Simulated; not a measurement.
# S2Au, r2SCAN: a self-consistent calculation at fixed positions

Program: an electronic-structure code (development build), plane waves with its own PAW datasets. The cell is a known structure type with other elements put in, then strained and with its atoms displaced. It was generated, and needn't be a real material.

## Input

Lengths are in Å, energies in eV and positions fractional. Keys for the starting density, mixing and convergence are left out.

```yaml
crystal:
  lattice:
    - [3.05317, -0.0541, -0.019086]
    - [-0.0541, 3.077738, 0.060798]
    - [-0.03938, 0.125442, 6.342903]
  atoms:
    - { symbol: S, position: [0.562352, 0.375623, 0.345925] }
    - { symbol: S, position: [0.438509, 0.463274, 0.694478] }
    - { symbol: Au, position: [0.026766, 0.013267, 0.975927] }
kpoints:
  mp_grid: { grid: [6, 6, 3], shift: [0.0, 0.0, 0.5] }
magnetization:
  spin_polarized: false
scf:
  occupations: { method: fermi_dirac }
  lower_state_search: "off"
hamiltonian:
  pseudopotentials: { kind: paw }
  xc: r2scan
basis:
  ecutwfc: 500
```

## Result

- Free energy: -14972.7982 eV per cell, -4990.9327 eV per atom (its zero depends on the PAW datasets)
- Energy extrapolated to zero smearing: -14972.7676 eV per cell
- Valence electrons: 31
- k-points at the start of the run: 56
- Spin: not polarised

Electrons near each atom are the smooth valence density's integral over a sphere (radii in Å: S 1.32, Au 1.40). The spheres may overlap, only waves up to 11 Å⁻¹ are summed, and the values aren't ionic charges.

| Atom | Electrons |
|---|---|
| S 1 | 5.01 |
| S 2 | 5.16 |
| Au 3 | 17.68 |

Long-wave Fourier components of the smooth valence density, as its integral over the cell times exp(-iG·r), in electrons:

| h k l | d, Å | Re | Im |
|---|---|---|---|
| 0 0 1 | 6.339 | 12.1 | 3.09 |
| 0 0 2 | 3.169 | 8.52 | 4.50 |
| 0 1 0 | 3.075 | 7.55 | -3.42 |
| 1 0 0 | 3.052 | 6.96 | -2.00 |
| 0 1 1 | 2.810 | 11.8 | 1.04 |
| 1 0 -1 | 2.762 | 10.7 | -3.39 |
| 1 0 1 | 2.737 | 13.9 | -0.61 |
| 0 1 -1 | 2.725 | 12.7 | -0.85 |
| 0 1 2 | 2.251 | 10.3 | 2.34 |
| 1 0 -2 | 2.211 | 9.42 | -3.31 |
| 1 -1 0 | 2.205 | 9.80 | -1.55 |
| 1 0 2 | 2.186 | 8.59 | 0.99 |
| 0 1 -2 | 2.165 | 8.03 | -2.61 |
| 1 1 0 | 2.129 | 9.33 | -1.05 |

This state isn't known to be the ground state.
